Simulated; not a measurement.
# InOTa, a composed functional: a self-consistent calculation at fixed positions

Program: an electronic-structure code (development build), plane waves with its own PAW datasets. The system is an isolated atom, molecule or cluster in a periodic box.

## Input

Lengths are in Å, energies in eV and positions fractional. Keys for the starting density, mixing and convergence are left out.

```yaml
crystal:
  lattice:
    - [13.149793, 0.0, 0.0]
    - [0.0, 13.149793, 0.0]
    - [0.0, 0.0, 13.149793]
  atoms:
    - { symbol: In, position: [0.5, 0.5, 0.5] }
    - { symbol: O, position: [0.604983084, 0.405329849, 0.427763658] }
    - { symbol: Ta, position: [0.685952414, 0.436075124, 0.306658256] }
kpoints:
  mp_grid: { grid: [1, 1, 1], shift: [0.0, 0.0, 0.0] }
magnetization:
  spin_polarized: false
scf:
  occupations: { method: fermi_dirac }
  lower_state_search: "off"
hamiltonian:
  pseudopotentials: { kind: paw }
  xc: { exchange: r2scan, correlation: pbe }
basis:
  ecutwfc: 500
```

## Result

- Free energy: -16114.4519 eV per cell, -5371.4840 eV per atom (its zero depends on the PAW datasets)
- Energy extrapolated to zero smearing: -16114.4418 eV per cell
- Valence electrons: 32
- k-points at the start of the run: 1
- Spin: not polarised

Electrons near each atom are the smooth valence density's integral over a sphere (radii in Å: In 1.40, O 0.95, Ta 1.40). The spheres may overlap, only waves up to 11 Å⁻¹ are summed, and the values aren't ionic charges.

| Atom | Electrons |
|---|---|
| In 1 | 11.32 |
| O 2 | 5.67 |
| Ta 3 | 10.92 |

Long-wave Fourier components of the smooth valence density, as its integral over the cell times exp(-iG·r), in electrons:

| h k l | d, Å | Re | Im |
|---|---|---|---|
| 0 0 1 | 13.150 | -22.2 | -14.3 |
| 0 1 0 | 13.150 | -28.8 | -8.24 |
| 1 0 0 | 13.150 | -22.0 | 15.1 |
| 0 1 1 | 9.298 | 14.4 | 17.0 |
| 0 1 -1 | 9.298 | 26.1 | -7.76 |
| 1 0 1 | 9.298 | 29.6 | -0.69 |
| 1 0 -1 | 9.298 | 5.87 | -13.7 |
| 1 1 0 | 9.298 | 26.5 | -8.57 |
| 1 -1 0 | 9.298 | 13.8 | -17.5 |
| 1 1 1 | 7.592 | -27.2 | -7.09 |
| 1 1 -1 | 7.592 | -12.2 | 13.5 |
| 1 -1 1 | 7.592 | -26.2 | 8.14 |
| 1 -1 -1 | 7.592 | 0.06 | 9.89 |
| 0 0 2 | 6.575 | 6.53 | 11.8 |

This state isn't known to be the ground state.
